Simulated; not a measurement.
# F6Bi2Al2, r2SCANh: a self-consistent calculation at fixed positions

Program: an electronic-structure code (development build), plane waves with its own PAW datasets. The cell is a known structure type with other elements put in, at an estimated volume. It was generated, and needn't be a real material.

## Input

Lengths are in Å, energies in eV and positions fractional. Keys for the starting density, mixing and convergence are left out.

```yaml
crystal:
  lattice:
    - [5.783145, 0.0, 0.0]
    - [-2.891573, 5.008351, 0.0]
    - [0.0, -3.338898, 5.508054]
  atoms:
    - { symbol: F, position: [0.5375, 0.479, 0.7815] }
    - { symbol: F, position: [0.3025, 0.84, 0.7815] }
    - { symbol: F, position: [0.9415, 0.244, 0.7815] }
    - { symbol: F, position: [0.4625, 0.521, 0.2185] }
    - { symbol: F, position: [0.6975, 0.16, 0.2185] }
    - { symbol: F, position: [0.0585, 0.756, 0.2185] }
    - { symbol: Bi, position: [0.3404, 0.6808, 0.0212] }
    - { symbol: Bi, position: [0.6596, 0.3192, 0.9788] }
    - { symbol: Al, position: [0.1312, 0.2624, 0.3936] }
    - { symbol: Al, position: [0.8688, 0.7376, 0.6064] }
kpoints:
  mp_grid: { grid: [2, 3, 2], shift: [0, 0, 0] }
magnetization:
  spin_polarized: false
scf:
  occupations: { method: fermi_dirac }
hamiltonian:
  pseudopotentials: { kind: paw }
  xc: r2scanh
basis:
  ecutwfc: 500
```

## Result

The hybrid ran on the mesh above. Its free energy and density were then corrected to a 4×4×3 mesh, by adding the change that an r2SCAN run showed between the two meshes.

- Free energy: -30750.6737 eV per cell, -3075.0674 eV per atom (its zero depends on the PAW datasets)
- Valence electrons: 78
- k-points at the start of the run: 8
- Spin: not polarised

Electrons near each atom are the smooth valence density's integral over a sphere (radii in Å: F 0.96, Bi 1.40, Al 1.40). The spheres may overlap, only waves up to 11 Å⁻¹ are summed, and the values aren't ionic charges.

| Atom | Electrons |
|---|---|
| F 1 | 6.80 |
| F 2 | 6.80 |
| F 3 | 6.80 |
| F 4 | 6.80 |
| F 5 | 6.80 |
| F 6 | 6.80 |
| Bi 7 | 12.94 |
| Bi 8 | 12.94 |
| Al 9 | 1.66 |
| Al 10 | 1.66 |

Long-wave Fourier components of the smooth valence density, as its integral over the cell times exp(-iG·r), in electrons:

| h k l | d, Å | Re | Im |
|---|---|---|---|
| 0 0 1 | 5.508 | 28.3 | 0.00 |
| 1 -1 0 | 4.793 | -14.5 | 0.00 |
| 0 1 -1 | 4.793 | -14.5 | 0.00 |
| 1 0 0 | 4.793 | -14.5 | 0.00 |
| 1 -1 1 | 4.283 | -14.2 | 0.00 |
| 1 0 -1 | 4.283 | -14.2 | 0.00 |
| 0 1 0 | 4.283 | -14.2 | 0.00 |
| 0 1 -2 | 3.187 | -8.73 | 0.00 |
| 1 0 1 | 3.187 | -8.74 | 0.00 |
| 1 -1 -1 | 3.187 | -8.73 | 0.00 |
| 2 -1 0 | 2.892 | 1.28 | 0.00 |
| 1 1 -1 | 2.892 | 1.29 | 0.00 |
| 1 -2 1 | 2.892 | 1.28 | 0.00 |
| 1 -1 2 | 2.758 | -2.40 | 0.00 |

This state isn't known to be the ground state.
